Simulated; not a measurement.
# S8Cu4La4, PBE: a self-consistent calculation at fixed positions

Program: an electronic-structure code (development build), plane waves with its own PAW datasets. The cell is strained, with displaced atoms. It was generated, and needn't be a real material.

## Input

Lengths are in Å, energies in eV and positions fractional. Keys for the starting density, mixing and convergence are left out.

```yaml
crystal:
  lattice:
    - [4.309216, -0.040551, 5.249787]
    - [-0.012186, 7.501494, -0.047735]
    - [-4.744067, -0.025829, 5.229218]
  atoms:
    - { symbol: S, position: [0.564012, 0.205144, 0.974394] }
    - { symbol: S, position: [0.39731, 0.741994, 0.490349] }
    - { symbol: S, position: [0.438211, 0.760707, 0.013695] }
    - { symbol: S, position: [0.594836, 0.298169, 0.473423] }
    - { symbol: S, position: [0.086427, 0.387677, 0.204404] }
    - { symbol: S, position: [0.943734, 0.883427, 0.268249] }
    - { symbol: S, position: [0.92022, 0.571625, 0.798932] }
    - { symbol: S, position: [0.084784, 0.128054, 0.770398] }
    - { symbol: Cu, position: [0.916839, 0.156135, 0.080586] }
    - { symbol: Cu, position: [0.093406, 0.628197, 0.478407] }
    - { symbol: Cu, position: [0.103981, 0.820415, 0.978466] }
    - { symbol: Cu, position: [0.953367, 0.363652, 0.566823] }
    - { symbol: La, position: [0.379351, 0.040804, 0.273981] }
    - { symbol: La, position: [0.744317, 0.524677, 0.206871] }
    - { symbol: La, position: [0.670593, 0.954865, 0.708751] }
    - { symbol: La, position: [0.275554, 0.436355, 0.78383] }
kpoints:
  mp_grid: { grid: [3, 3, 3], shift: [0.0, 0.5, 0.5] }
magnetization:
  spin_polarized: false
scf:
  occupations: { method: fermi_dirac }
  lower_state_search: "off"
hamiltonian:
  pseudopotentials: { kind: paw }
  xc: pbe
basis:
  ecutwfc: 420
```

## Result

- Free energy: -58737.5502 eV per cell, -3671.0969 eV per atom (its zero depends on the PAW datasets)
- Energy extrapolated to zero smearing: -58737.5497 eV per cell
- Valence electrons: 168
- k-points at the start of the run: 14
- Spin: not polarised

Electrons near each atom are the smooth valence density's integral over a sphere (radii in Å: S 1.32, Cu 1.40, La 1.40). The spheres may overlap, only waves up to 11 Å⁻¹ are summed, and the values aren't ionic charges.

| Atom | Electrons |
|---|---|
| S 1 | 5.47 |
| S 2 | 5.43 |
| S 3 | 5.39 |
| S 4 | 5.42 |
| S 5 | 5.45 |
| S 6 | 5.36 |
| S 7 | 5.47 |
| S 8 | 5.39 |
| Cu 9 | 18.54 |
| Cu 10 | 18.64 |
| Cu 11 | 18.49 |
| Cu 12 | 18.63 |
| La 13 | 8.26 |
| La 14 | 8.28 |
| La 15 | 8.13 |
| La 16 | 8.28 |

Long-wave Fourier components of the smooth valence density, as its integral over the cell times exp(-iG·r), in electrons:

| h k l | d, Å | Re | Im |
|---|---|---|---|
| 0 1 0 | 7.501 | -7.66 | -2.15 |
| 0 0 1 | 6.985 | 3.13 | -2.34 |
| 1 0 0 | 6.719 | 49.8 | -6.18 |
| 1 0 1 | 5.240 | 4.82 | 2.07 |
| 0 1 -1 | 5.126 | 32.0 | 7.73 |
| 0 1 1 | 5.098 | 32.6 | -6.02 |
| 1 -1 0 | 5.032 | -38.1 | 5.85 |
| 1 1 0 | 4.978 | 9.15 | 1.02 |
| 1 0 -1 | 4.523 | -4.48 | 0.84 |
| 1 -1 1 | 4.321 | 14.1 | -7.09 |
| 1 1 1 | 4.270 | 22.0 | -11.5 |
| 1 -1 -1 | 3.880 | 35.6 | -4.40 |
| 1 1 -1 | 3.867 | 38.6 | 5.97 |
| 0 2 0 | 3.751 | -10.7 | 1.02 |

This state isn't known to be the ground state.
